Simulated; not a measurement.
# Al2Ga2Se4Si, r2SCAN: a self-consistent calculation at fixed positions

Program: an electronic-structure code (development build), plane waves with its own PAW datasets. The cell is a crystal's, with a point defect. It was generated, and needn't be a real material.

## Input

Lengths are in Å, energies in eV and positions fractional. Keys for the starting density, mixing and convergence are left out.

```yaml
crystal:
  lattice:
    - [0.034399, 5.67406, 0.069003]
    - [5.710117, 0.034399, -0.015455]
    - [2.887421, 2.786529, -5.433748]
  atoms:
    - { symbol: Al, position: [0.012389, 0.040878, 0.965672] }
    - { symbol: Al, position: [0.725774, 0.252725, 0.50432] }
    - { symbol: Ga, position: [0.491541, 0.520934, 0.016422] }
    - { symbol: Ga, position: [0.28452, 0.787084, 0.479437] }
    - { symbol: Se, position: [0.38341, 0.398444, 0.743838] }
    - { symbol: Se, position: [0.597312, 0.145151, 0.282477] }
    - { symbol: Se, position: [0.919914, 0.874212, 0.697703] }
    - { symbol: Se, position: [0.147647, 0.609, 0.234402] }
    - { symbol: Si, position: [0.586014, 0.626336, 0.250187] }
kpoints:
  mp_grid: { grid: [4, 4, 4], shift: [0.5, 0.5, 0.5] }
magnetization:
  spin_polarized: false
scf:
  occupations: { method: fermi_dirac }
  lower_state_search: "off"
hamiltonian:
  pseudopotentials: { kind: paw }
  xc: r2scan
basis:
  ecutwfc: 500
```

## Result

- Free energy: -31208.3748 eV per cell, -3467.5972 eV per atom (its zero depends on the PAW datasets)
- Energy extrapolated to zero smearing: -31208.3147 eV per cell
- Valence electrons: 100
- k-points at the start of the run: 32
- Spin: not polarised

Electrons near each atom are the smooth valence density's integral over a sphere (radii in Å: Al 1.40, Ga 1.40, Se 1.40, Si 1.40). The spheres may overlap, only waves up to 11 Å⁻¹ are summed, and the values aren't ionic charges.

| Atom | Electrons |
|---|---|
| Al 1 | 1.99 |
| Al 2 | 2.50 |
| Ga 3 | 12.78 |
| Ga 4 | 12.77 |
| Se 5 | 15.33 |
| Se 6 | 15.50 |
| Se 7 | 15.32 |
| Se 8 | 15.41 |
| Si 9 | 3.88 |

Long-wave Fourier components of the smooth valence density, as its integral over the cell times exp(-iG·r), in electrons:

| h k l | d, Å | Re | Im |
|---|---|---|---|
| 0 0 1 | 5.459 | -6.56 | -5.51 |
| 1 0 0 | 5.085 | -15.6 | -14.2 |
| 0 1 1 | 5.072 | -16.9 | -4.34 |
| 0 1 0 | 5.048 | -12.4 | 11.6 |
| 1 0 1 | 4.984 | -7.70 | 12.1 |
| 1 1 1 | 4.049 | -1.69 | 0.82 |
| 1 -1 0 | 4.000 | 2.20 | -0.88 |
| 1 1 0 | 3.273 | 24.9 | 38.9 |
| 1 -1 -1 | 3.260 | 15.1 | -38.5 |
| 1 1 2 | 3.231 | 19.8 | -46.8 |
| 1 -1 1 | 3.194 | 18.7 | 46.3 |
| 1 0 -1 | 3.098 | -6.13 | -1.33 |
| 0 1 2 | 3.077 | 6.52 | 12.7 |
| 0 1 -1 | 3.061 | -14.8 | -9.07 |

This state isn't known to be the ground state.
